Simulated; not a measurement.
# CrS2, a composed functional: a self-consistent calculation at fixed positions

Program: an electronic-structure code (development build), plane waves with its own PAW datasets. The cell is a known structure type with other elements put in, at an estimated volume. It was generated, and needn't be a real material.

## Input

Lengths are in Å, energies in eV and positions fractional. Keys for the starting density, mixing and convergence are left out.

```yaml
crystal:
  lattice:
    - [1.666617, 2.886663, 0.0]
    - [-1.666617, 2.886663, 0.0]
    - [0.0, 0.0, 5.386579]
  atoms:
    - { symbol: Cr, position: [0.0, 0.0, 0.0], spin: 3.0 }
    - { symbol: S, position: [0.3333, 0.3334, 0.25] }
    - { symbol: S, position: [0.6667, 0.6666, 0.75] }
kpoints:
  mp_grid: { grid: [6, 6, 4], shift: [0, 0, 0] }
magnetization:
  spin_polarized: true
scf:
  occupations: { method: methfessel_paxton, width: 0.1208 }
hamiltonian:
  pseudopotentials: { kind: paw }
  xc: { preset: r2scan0, exx: 0.396 }
basis:
  ecutwfc: 500
```

## Result

- Free energy: -5192.8037 eV per cell, -1730.9346 eV per atom (its zero depends on the PAW datasets)
- Energy extrapolated to zero smearing: -5192.8037 eV per cell
- Valence electrons: 26
- k-points at the start of the run: 47
- Spin: collinear
- Total spin moment of the cell: about 2.2 μB

Electrons near each atom are the smooth valence density's integral over a sphere (radii in Å: Cr 1.40, S 1.32). The spheres may overlap, only waves up to 11 Å⁻¹ are summed, and the values aren't ionic charges. The spin moments are the program's own, from other spheres that don't overlap.

| Atom | Electrons | Spin moment, μB |
|---|---|---|
| Cr 1 | 13.64 | 2.85 |
| S 2 | 5.37 | -0.37 |
| S 3 | 5.37 | -0.37 |

Long-wave Fourier components of the smooth valence density, as the integral over the cell of the density times exp(-iG·r), in electrons:

| h k l | d, Å | Re | Im |
|---|---|---|---|
| 0 0 1 | 5.387 | 12.0 | 0.00 |
| 0 1 0 | 2.887 | 6.67 | 0.00 |
| 1 0 0 | 2.887 | 6.66 | 0.00 |
| 1 1 0 | 2.887 | 6.66 | 0.00 |
| 0 0 2 | 2.693 | 4.50 | 0.00 |
| 0 1 1 | 2.544 | 5.03 | 0.00 |
| 0 1 -1 | 2.544 | 11.4 | 0.00 |
| 1 0 1 | 2.544 | 5.04 | 0.00 |
| 1 0 -1 | 2.544 | 11.4 | 0.00 |
| 1 1 1 | 2.544 | 11.4 | 0.00 |
| 1 1 -1 | 2.544 | 5.04 | 0.00 |
| 0 1 2 | 1.969 | 7.14 | 0.00 |
| 0 1 -2 | 1.969 | 7.27 | 0.00 |
| 1 0 2 | 1.969 | 7.12 | 0.00 |

This state isn't known to be the ground state. A hybrid can settle in a wrong state on a partly filled d or f shell, so these values are doubtful.
